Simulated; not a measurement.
# LiCs2F6Ga, r2SCAN: a self-consistent calculation at fixed positions

Program: an electronic-structure code (development build), plane waves with its own PAW datasets. The cell is strained, with displaced atoms. It was generated, and needn't be a real material.

## Input

Lengths are in Å, energies in eV and positions fractional. Keys for the starting density, mixing and convergence are left out.

```yaml
crystal:
  lattice:
    - [3.099969, 5.400332, 0.00039]
    - [-3.134803, 5.420443, 0.000516]
    - [-0.000103, 0.000426, 5.07529]
  atoms:
    - { symbol: Li, position: [0.963003, 0.002811, 0.483357] }
    - { symbol: Cs, position: [0.329829, 0.33998, 0.318436] }
    - { symbol: Cs, position: [0.645124, 0.669915, 0.738303] }
    - { symbol: F, position: [0.177449, 0.112002, 0.816234] }
    - { symbol: F, position: [0.705392, 0.152095, 0.732614] }
    - { symbol: F, position: [0.115264, 0.72635, 0.710627] }
    - { symbol: F, position: [0.274781, 0.854598, 0.236465] }
    - { symbol: F, position: [0.858331, 0.898993, 0.263889] }
    - { symbol: F, position: [0.871173, 0.302136, 0.248138] }
    - { symbol: Ga, position: [0.984042, 0.01235, 0.029642] }
kpoints:
  mp_grid: { grid: [4, 4, 4], shift: [0.0, 0.5, 0.5] }
magnetization:
  spin_polarized: false
scf:
  occupations: { method: methfessel_paxton, width: 0.0259 }
  lower_state_search: "off"
hamiltonian:
  pseudopotentials: { kind: paw }
  xc: r2scan
basis:
  ecutwfc: 500
```

## Result

- Free energy: -20237.6858 eV per cell, -2023.7686 eV per atom (its zero depends on the PAW datasets)
- Energy extrapolated to zero smearing: -20237.6858 eV per cell
- Valence electrons: 76
- k-points at the start of the run: 32
- Spin: not polarised

Electrons near each atom are the smooth valence density's integral over a sphere (radii in Å: Li 1.40, Cs 1.40, F 0.96, Ga 1.40). The spheres may overlap, only waves up to 11 Å⁻¹ are summed, and the values aren't ionic charges.

| Atom | Electrons |
|---|---|
| Li 1 | 5.13 |
| Cs 2 | 6.69 |
| Cs 3 | 6.68 |
| F 4 | 6.73 |
| F 5 | 6.72 |
| F 6 | 6.72 |
| F 7 | 6.76 |
| F 8 | 6.84 |
| F 9 | 6.74 |
| Ga 10 | 12.97 |

Long-wave Fourier components of the smooth valence density, as the integral over the cell of the density times exp(-iG·r), in electrons:

| h k l | d, Å | Re | Im |
|---|---|---|---|
| 0 1 0 | 5.417 | 22.3 | -0.96 |
| 1 1 0 | 5.410 | 22.0 | 0.72 |
| 1 0 0 | 5.387 | 20.3 | 0.45 |
| 0 0 1 | 5.075 | 5.84 | -2.37 |
| 0 1 1 | 3.704 | 8.34 | -3.77 |
| 0 1 -1 | 3.704 | 12.0 | -0.24 |
| 1 1 1 | 3.702 | 6.36 | -10.1 |
| 1 1 -1 | 3.701 | 7.75 | -3.15 |
| 1 0 1 | 3.694 | 8.03 | -5.52 |
| 1 0 -1 | 3.694 | 8.66 | 3.61 |
| 1 2 0 | 3.131 | 10.2 | 3.13 |
| 1 -1 0 | 3.117 | 8.05 | -0.19 |
| 2 1 0 | 3.113 | 8.33 | 4.25 |
| 0 2 0 | 2.709 | -1.90 | 0.39 |

This state isn't known to be the ground state.
